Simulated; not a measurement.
# O8Ag6As2, a composed functional: a self-consistent calculation at fixed positions

Program: an electronic-structure code (development build), plane waves with its own PAW datasets. The cell is strained, with displaced atoms. It was generated, and needn't be a real material.

## Input

Lengths are in Å, energies in eV and positions fractional. Keys for the starting density, mixing and convergence are left out.

```yaml
crystal:
  lattice:
    - [5.975193, 5.0e-05, -0.000343]
    - [5.0e-05, 5.975475, -0.000217]
    - [-0.000343, -0.000217, 5.975746]
  atoms:
    - { symbol: O, position: [0.35052, 0.349523, 0.348706] }
    - { symbol: O, position: [0.851425, 0.147906, 0.146825] }
    - { symbol: O, position: [0.648524, 0.650907, 0.34966] }
    - { symbol: O, position: [0.150138, 0.8466, 0.147704] }
    - { symbol: O, position: [0.347992, 0.652377, 0.652294] }
    - { symbol: O, position: [0.846548, 0.853318, 0.848941] }
    - { symbol: O, position: [0.650385, 0.352439, 0.651631] }
    - { symbol: O, position: [0.151816, 0.147838, 0.854336] }
    - { symbol: Ag, position: [0.499713, 0.249512, 0.99777] }
    - { symbol: Ag, position: [0.751737, 0.002303, 0.49683] }
    - { symbol: Ag, position: [0.498592, 0.749005, 0.002393] }
    - { symbol: Ag, position: [0.246848, 0.996997, 0.500827] }
    - { symbol: Ag, position: [0.999616, 0.503365, 0.250282] }
    - { symbol: Ag, position: [0.000131, 0.501481, 0.752659] }
    - { symbol: As, position: [0.000924, 0.998274, 0.000927] }
    - { symbol: As, position: [0.499434, 0.499117, 0.499891] }
kpoints:
  mp_grid: { grid: [3, 3, 3], shift: [0.0, 0.0, 0.0] }
magnetization:
  spin_polarized: false
scf:
  occupations: { method: fermi_dirac }
  lower_state_search: "off"
hamiltonian:
  pseudopotentials: { kind: paw }
  xc: { exchange: r2scan, correlation: pbe }
basis:
  ecutwfc: 500
```

## Result

- Free energy: -59886.2629 eV per cell, -3742.8914 eV per atom (its zero depends on the PAW datasets)
- Energy extrapolated to zero smearing: -59886.2605 eV per cell
- Valence electrons: 192
- k-points at the start of the run: 14
- Spin: not polarised

Electrons near each atom are the smooth valence density's integral over a sphere (radii in Å: O 0.95, Ag 1.40, As 1.40). The spheres may overlap, only waves up to 11 Å⁻¹ are summed, and the values aren't ionic charges.

| Atom | Electrons |
|---|---|
| O 1 | 6.00 |
| O 2 | 6.03 |
| O 3 | 6.00 |
| O 4 | 6.02 |
| O 5 | 5.97 |
| O 6 | 6.00 |
| O 7 | 6.01 |
| O 8 | 6.02 |
| Ag 9 | 17.94 |
| Ag 10 | 17.93 |
| Ag 11 | 17.95 |
| Ag 12 | 17.93 |
| Ag 13 | 17.93 |
| Ag 14 | 17.93 |
| As 15 | 19.45 |
| As 16 | 19.17 |

Long-wave Fourier components of the smooth valence density, as the integral over the cell of the density times exp(-iG·r), in electrons:

| h k l | d, Å | Re | Im |
|---|---|---|---|
| 0 0 1 | 5.976 | 0.68 | -0.25 |
| 0 1 0 | 5.976 | 0.11 | 0.86 |
| 1 0 0 | 5.975 | 0.42 | -0.32 |
| 0 1 -1 | 4.226 | 6.63 | 0.14 |
| 1 0 -1 | 4.226 | 6.81 | -0.20 |
| 0 1 1 | 4.225 | 7.73 | -0.19 |
| 1 1 0 | 4.225 | 8.52 | 0.62 |
| 1 -1 0 | 4.225 | 7.19 | -0.55 |
| 1 0 1 | 4.225 | 7.38 | -0.38 |
| 1 1 -1 | 3.450 | -0.93 | -0.12 |
| 1 -1 -1 | 3.450 | -0.73 | 0.25 |
| 1 -1 1 | 3.450 | 0.45 | -0.27 |
| 1 1 1 | 3.450 | -0.60 | 0.08 |
| 0 0 2 | 2.988 | 34.0 | 0.72 |

This state isn't known to be the ground state.
